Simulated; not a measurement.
# CaCoO3, r2SCAN0: a self-consistent calculation at fixed positions

Program: an electronic-structure code (development build), plane waves with its own PAW datasets. The cell is a known structure type with other elements put in, at an estimated volume. It was generated, and needn't be a real material.

## Input

Lengths are in Å, energies in eV and positions fractional. Keys for the starting density, mixing and convergence are left out.

```yaml
crystal:
  lattice:
    - [2.56879916, 2.5998064, 0.0]
    - [2.56879916, -2.5998064, 0.0]
    - [0.0, 0.0, -3.65988391]
  atoms:
    - { symbol: Ca, position: [0.5, 0.5, 0.0] }
    - { symbol: Co, position: [0.0, 0.0, 0.5], spin: 3.0 }
    - { symbol: O, position: [0.0, 0.0, 0.0] }
    - { symbol: O, position: [0.5, 0.0, 0.5] }
    - { symbol: O, position: [0.0, 0.5, 0.5] }
kpoints:
  mp_grid: { grid: [5, 5, 5], shift: [0, 0, 0] }
magnetization:
  spin_polarized: true
scf:
  occupations: { method: methfessel_paxton, width: 0.0528 }
hamiltonian:
  pseudopotentials: { kind: paw }
  xc: r2scan0
basis:
  ecutwfc: 500
```

## Result

- Free energy: -8656.1037 eV per cell, -1731.2207 eV per atom (its zero depends on the PAW datasets)
- Energy extrapolated to zero smearing: -8656.1037 eV per cell
- Valence electrons: 45
- k-points at the start of the run: 27
- Spin: collinear
- Total spin moment of the cell: about 3.0 μB

Electrons near each atom are the smooth valence density's integral over a sphere (radii in Å: Ca 1.40, Co 1.39, O 0.95). The spheres may overlap, only waves up to 11 Å⁻¹ are summed, and the values aren't ionic charges. The spin moments are the program's own, from other spheres that don't overlap.

| Atom | Electrons | Spin moment, μB |
|---|---|---|
| Ca 1 | 8.47 | 0.00 |
| Co 2 | 18.48 | 2.64 |
| O 3 | 5.82 | 0.03 |
| O 4 | 5.82 | -0.01 |
| O 5 | 5.83 | 0.15 |

Long-wave Fourier components of the smooth valence density, as the integral over the cell of the density times exp(-iG·r), in electrons:

| h k l | d, Å | Re | Im |
|---|---|---|---|
| 0 0 1 | 3.660 | -11.8 | 0.00 |
| 0 1 0 | 3.655 | 11.9 | 0.00 |
| 1 0 0 | 3.655 | 11.8 | 0.00 |
| 1 -1 0 | 2.600 | 12.1 | 0.00 |
| 0 1 1 | 2.586 | -12.0 | 0.00 |
| 0 1 -1 | 2.586 | -12.1 | 0.00 |
| 1 0 1 | 2.586 | -12.0 | 0.00 |
| 1 0 -1 | 2.586 | -12.1 | 0.00 |
| 1 1 0 | 2.569 | 12.0 | 0.00 |
| 1 -1 1 | 2.119 | 3.87 | 0.00 |
| 1 -1 -1 | 2.119 | 3.92 | 0.00 |
| 1 1 1 | 2.103 | 3.86 | 0.00 |
| 1 1 -1 | 2.103 | 3.80 | 0.00 |
| 0 0 2 | 1.830 | 19.8 | 0.00 |

This state isn't known to be the ground state. A hybrid can settle in a wrong state on a partly filled d or f shell, so these values are doubtful.
